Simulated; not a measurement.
# MgZnAg2Co2Pt4, PBE: a self-consistent calculation at fixed positions

Program: an electronic-structure code (development build), plane waves with its own PAW datasets. The cell is a stack of two films. It was generated, and needn't be a real material.

## Input

Lengths are in Å, energies in eV and positions fractional. Keys for the starting density, mixing and convergence are left out.

```yaml
crystal:
  lattice:
    - [3.785255, 0.123711, 0.134072]
    - [-1.747986, 4.549423, -0.114612]
    - [0.306034, -0.092883, 8.943589]
  atoms:
    - { symbol: Mg, position: [0.937429, 0.083903, 0.340765], spin: 0.0 }
    - { symbol: Zn, position: [0.209855, 0.716931, 0.166135], spin: 0.0 }
    - { symbol: Ag, position: [0.922289, 0.058494, 0.03534], spin: 0.0 }
    - { symbol: Ag, position: [0.588743, 0.422248, 0.243703], spin: 0.0 }
    - { symbol: Co, position: [0.651385, 0.441443, 0.774029], spin: 3.0 }
    - { symbol: Co, position: [0.14086, 0.432319, 0.639607], spin: 3.0 }
    - { symbol: Pt, position: [0.803384, 0.741499, 0.597138], spin: 0.0 }
    - { symbol: Pt, position: [0.007704, 0.126093, 0.799743], spin: 0.0 }
    - { symbol: Pt, position: [0.578946, 0.208995, 0.553311], spin: 0.0 }
    - { symbol: Pt, position: [0.334597, 0.680174, 0.858967], spin: 0.0 }
kpoints:
  mp_grid: { grid: [5, 4, 2], shift: [0.5, 0.5, 0.5] }
magnetization:
  spin_polarized: true
scf:
  occupations: { method: gaussian, width: 0.1713 }
hamiltonian:
  pseudopotentials: { kind: paw }
  xc: pbe
basis:
  ecutwfc: 420
```

## Result

- Free energy: -80757.5503 eV per cell, -8075.7550 eV per atom (its zero depends on the PAW datasets)
- Energy extrapolated to zero smearing: -80757.4876 eV per cell
- Valence electrons: 166
- k-points at the start of the run: 20
- Spin: collinear
- Total spin moment of the cell: about 0.4 μB

Electrons near each atom are the smooth valence density's integral over a sphere (radii in Å: Mg 1.40, Zn 1.40, Ag 1.40, Co 1.39, Pt 1.40). The spheres may overlap, only waves up to 11 Å⁻¹ are summed, and the values aren't ionic charges. The spin moments are the program's own, from other spheres that don't overlap.

| Atom | Electrons | Spin moment, μB |
|---|---|---|
| Mg 1 | 9.29 | 0.00 |
| Zn 2 | 11.38 | 0.00 |
| Ag 3 | 18.57 | 0.00 |
| Ag 4 | 18.20 | 0.00 |
| Co 5 | 18.83 | 0.32 |
| Co 6 | 18.70 | 0.00 |
| Pt 7 | 17.51 | 0.02 |
| Pt 8 | 18.00 | 0.01 |
| Pt 9 | 17.52 | 0.01 |
| Pt 10 | 17.49 | 0.04 |

Long-wave Fourier components of the smooth valence density, as its integral over the cell times exp(-iG·r), in electrons:

| h k l | d, Å | Re | Im |
|---|---|---|---|
| 0 0 1 | 8.925 | -3.01 | 33.3 |
| 0 1 0 | 4.603 | -14.6 | -15.6 |
| 0 0 2 | 4.463 | -24.8 | -19.1 |
| 0 1 -1 | 4.132 | 8.99 | 22.3 |
| 0 1 1 | 4.051 | 13.7 | -1.38 |
| 1 0 0 | 3.573 | 9.76 | 15.0 |
| 1 -1 0 | 3.414 | 16.2 | 8.76 |
| 1 0 1 | 3.385 | 9.65 | -7.06 |
| 1 -1 1 | 3.269 | -9.69 | 18.6 |
| 1 0 -1 | 3.253 | 7.47 | -17.3 |
| 0 1 -2 | 3.243 | 28.6 | -5.24 |
| 0 1 2 | 3.166 | 33.9 | 14.0 |
| 1 -1 -1 | 3.114 | 12.9 | 13.0 |
| 0 0 3 | 2.975 | -8.69 | 16.4 |

This state isn't known to be the ground state.
